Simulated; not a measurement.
# Li2F3Ce, PBE: a self-consistent calculation at fixed positions

Program: an electronic-structure code (development build), plane waves with its own PAW datasets. The cell is a known structure type with other elements put in, then strained and with its atoms displaced. It was generated, and needn't be a real material.

## Input

Lengths are in Å, energies in eV and positions fractional. Keys for the starting density, mixing and convergence are left out.

```yaml
crystal:
  lattice:
    - [-0.007855, 4.654335, -0.016816]
    - [5.022005, -2.335611, 0.000891]
    - [0.005487, 0.013196, -3.687991]
  atoms:
    - { symbol: Li, position: [0.667288, 0.343838, 0.536452] }
    - { symbol: Li, position: [0.376129, 0.704958, 0.502718] }
    - { symbol: F, position: [0.494491, 0.005871, 0.034749] }
    - { symbol: F, position: [0.84152, 0.71611, 0.534626] }
    - { symbol: F, position: [0.149758, 0.304806, 0.453696] }
    - { symbol: Ce, position: [0.015705, 0.018668, 0.041442] }
kpoints:
  mp_grid: { grid: [4, 4, 5], shift: [0.0, 0.0, 0.0] }
magnetization:
  spin_polarized: false
scf:
  occupations: { method: fermi_dirac }
  lower_state_search: "off"
hamiltonian:
  pseudopotentials: { kind: paw }
  xc: pbe
basis:
  ecutwfc: 420
```

## Result

- Free energy: -9414.9026 eV per cell, -1569.1504 eV per atom (its zero depends on the PAW datasets)
- Energy extrapolated to zero smearing: -9414.7350 eV per cell
- Valence electrons: 39
- k-points at the start of the run: 42
- Spin: not polarised

Electrons near each atom are the smooth valence density's integral over a sphere (radii in Å: Li 1.40, F 0.96, Ce 1.40). The spheres may overlap, only waves up to 11 Å⁻¹ are summed, and the values aren't ionic charges.

| Atom | Electrons |
|---|---|
| Li 1 | 2.93 |
| Li 2 | 2.77 |
| F 3 | 6.72 |
| F 4 | 6.74 |
| F 5 | 6.76 |
| Ce 6 | 9.57 |

Long-wave Fourier components of the smooth valence density, as its integral over the cell times exp(-iG·r), in electrons:

| h k l | d, Å | Re | Im |
|---|---|---|---|
| 0 1 0 | 5.018 | 8.97 | -0.67 |
| 1 -1 0 | 4.228 | 6.83 | 0.34 |
| 1 0 0 | 4.217 | 5.30 | -0.34 |
| 0 0 1 | 3.688 | -3.56 | -2.79 |
| 0 1 1 | 2.976 | 11.5 | -3.61 |
| 0 1 -1 | 2.967 | 16.4 | 1.01 |
| 1 0 1 | 2.787 | -7.41 | -1.48 |
| 1 -1 1 | 2.786 | -3.63 | -0.97 |
| 1 -1 -1 | 2.772 | -8.29 | -0.65 |
| 1 0 -1 | 2.765 | -2.17 | -0.66 |
| 1 -2 0 | 2.721 | -7.15 | -0.94 |
| 1 1 0 | 2.712 | -7.85 | -1.45 |
| 0 2 0 | 2.509 | -2.04 | 0.58 |
| 2 -1 0 | 2.327 | 19.7 | 1.00 |

This state isn't known to be the ground state.
